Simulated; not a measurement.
# RuF6Na, a composed functional: a self-consistent calculation at fixed positions

Program: an electronic-structure code (development build), plane waves with its own PAW datasets. The cell is a known structure type with other elements put in, at an estimated volume. It was generated, and needn't be a real material.

## Input

Lengths are in Å, energies in eV and positions fractional. Keys for the starting density, mixing and convergence are left out.

```yaml
crystal:
  lattice:
    - [4.784232, 0.0, 0.0]
    - [-0.597967, 4.746714, 0.0]
    - [-0.597967, -0.678017, 4.698047]
  atoms:
    - { symbol: Ru, position: [0.0, 0.0, 0.0] }
    - { symbol: F, position: [0.717, 0.789, 0.103] }
    - { symbol: F, position: [0.103, 0.717, 0.789] }
    - { symbol: F, position: [0.789, 0.103, 0.717] }
    - { symbol: F, position: [0.283, 0.211, 0.897] }
    - { symbol: F, position: [0.897, 0.283, 0.211] }
    - { symbol: F, position: [0.211, 0.897, 0.283] }
    - { symbol: Na, position: [0.5, 0.5, 0.5] }
kpoints:
  mp_grid: { grid: [2, 2, 2], shift: [0, 0, 0] }
magnetization:
  spin_polarized: false
scf:
  occupations: { method: fermi_dirac, width: 0.0543 }
hamiltonian:
  pseudopotentials: { kind: paw }
  xc:
    exchange: pbe
    correlation: pbe
    exx: { coeff: 0.133, omega: 0.211 }
basis:
  ecutwfc: 420
```

## Result

The hybrid ran on the mesh above. Its free energy and density were then corrected to a 4×4×4 mesh, by adding the change that a PBE run showed between the two meshes.

- Free energy: -12211.6792 eV per cell, -1526.4599 eV per atom (its zero depends on the PAW datasets)
- Valence electrons: 67
- k-points at the start of the run: 4
- Spin: not polarised

Electrons near each atom are the smooth valence density's integral over a sphere (radii in Å: Ru 1.40, F 0.96, Na 1.40). The spheres may overlap, only waves up to 11 Å⁻¹ are summed, and the values aren't ionic charges.

| Atom | Electrons |
|---|---|
| Ru 1 | 18.30 |
| F 2 | 6.83 |
| F 3 | 6.83 |
| F 4 | 6.83 |
| F 5 | 6.83 |
| F 6 | 6.83 |
| F 7 | 6.83 |
| Na 8 | 8.06 |

Long-wave Fourier components of the smooth valence density, as the integral over the cell of the density times exp(-iG·r), in electrons:

| h k l | d, Å | Re | Im |
|---|---|---|---|
| 1 0 0 | 4.698 | 15.4 | 0.00 |
| 0 0 1 | 4.698 | 15.4 | 0.00 |
| 0 1 0 | 4.698 | 15.4 | 0.00 |
| 0 1 -1 | 3.588 | 14.8 | 0.00 |
| 1 0 -1 | 3.588 | 14.8 | 0.00 |
| 1 -1 0 | 3.588 | 14.8 | 0.00 |
| 1 1 0 | 3.107 | 18.5 | 0.00 |
| 0 1 1 | 3.107 | 18.5 | 0.00 |
| 1 0 1 | 3.107 | 18.5 | 0.00 |
| 1 1 -1 | 2.852 | 9.00 | 0.00 |
| 1 -1 1 | 2.852 | 9.00 | 0.00 |
| 1 -1 -1 | 2.852 | 9.00 | 0.00 |
| 1 1 1 | 2.392 | -20.6 | 0.00 |
| 2 0 0 | 2.349 | -1.03 | 0.00 |

A later search on this cell and these settings reached a state 21 meV per atom lower, so the state above isn't the ground state.
